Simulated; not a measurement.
# NaCrSe2, r2SCAN: a self-consistent calculation at fixed positions

Program: an electronic-structure code (development build), plane waves with its own PAW datasets. The cell is a slab in vacuum. It was generated, and needn't be a real material.

## Input

Lengths are in Å, energies in eV and positions fractional. Keys for the starting density, mixing and convergence are left out.

```yaml
crystal:
  lattice:
    - [10.528382, 0.0, 0.0]
    - [0.720915, 3.748765, 0.0]
    - [0.0, 0.0, 14.393719]
  atoms:
    - { symbol: Na, position: [0.578601, 0.969771, 0.033901] }
    - { symbol: Cr, position: [0.19218, 0.276555, 0.106609], spin: 3.0 }
    - { symbol: Se, position: [0.342842, 0.644389, 0.085751] }
    - { symbol: Se, position: [0.007725, 0.799821, 0.124813] }
kpoints:
  mp_grid: { grid: [2, 5, 1], shift: [0.5, 0.0, 0.0] }
magnetization:
  spin_polarized: true
scf:
  occupations: { method: fermi_dirac }
hamiltonian:
  pseudopotentials: { kind: paw }
  xc: r2scan
basis:
  ecutwfc: 500
```

## Result

- Free energy: -15828.2798 eV per cell, -3957.0700 eV per atom (its zero depends on the PAW datasets)
- Energy extrapolated to zero smearing: -15828.2416 eV per cell
- Valence electrons: 55
- k-points at the start of the run: 5
- Spin: collinear
- Total spin moment of the cell: about 3.0 μB

Electrons near each atom are the smooth valence density's integral over a sphere (radii in Å: Na 1.40, Cr 1.40, Se 1.40). The spheres may overlap, only waves up to 11 Å⁻¹ are summed, and the values aren't ionic charges. The spin moments are the program's own, from other spheres that don't overlap.

| Atom | Electrons | Spin moment, μB |
|---|---|---|
| Na 1 | 8.08 | 0.01 |
| Cr 2 | 12.96 | 3.19 |
| Se 3 | 15.09 | -0.12 |
| Se 4 | 14.84 | -0.39 |

Long-wave Fourier components of the smooth valence density, as the integral over the cell of the density times exp(-iG·r), in electrons:

| h k l | d, Å | Re | Im |
|---|---|---|---|
| 0 0 1 | 14.394 | 43.9 | -29.6 |
| 1 0 0 | 10.339 | 4.33 | -22.3 |
| 1 0 1 | 8.397 | -13.6 | -25.1 |
| 1 0 -1 | 8.397 | 13.9 | -9.58 |
| 0 0 2 | 7.197 | 17.5 | -43.9 |
| 1 0 2 | 5.907 | -29.9 | -13.7 |
| 1 0 -2 | 5.907 | 11.8 | 3.64 |
| 2 0 0 | 5.170 | 3.99 | -2.46 |
| 2 0 1 | 4.865 | 1.95 | -4.56 |
| 2 0 -1 | 4.865 | 2.98 | 0.33 |
| 0 0 3 | 4.798 | -8.97 | -38.4 |
| 1 0 3 | 4.352 | -34.7 | 6.44 |
| 1 0 -3 | 4.352 | 2.92 | 9.87 |
| 2 0 2 | 4.199 | -0.84 | -3.66 |

This state isn't known to be the ground state.
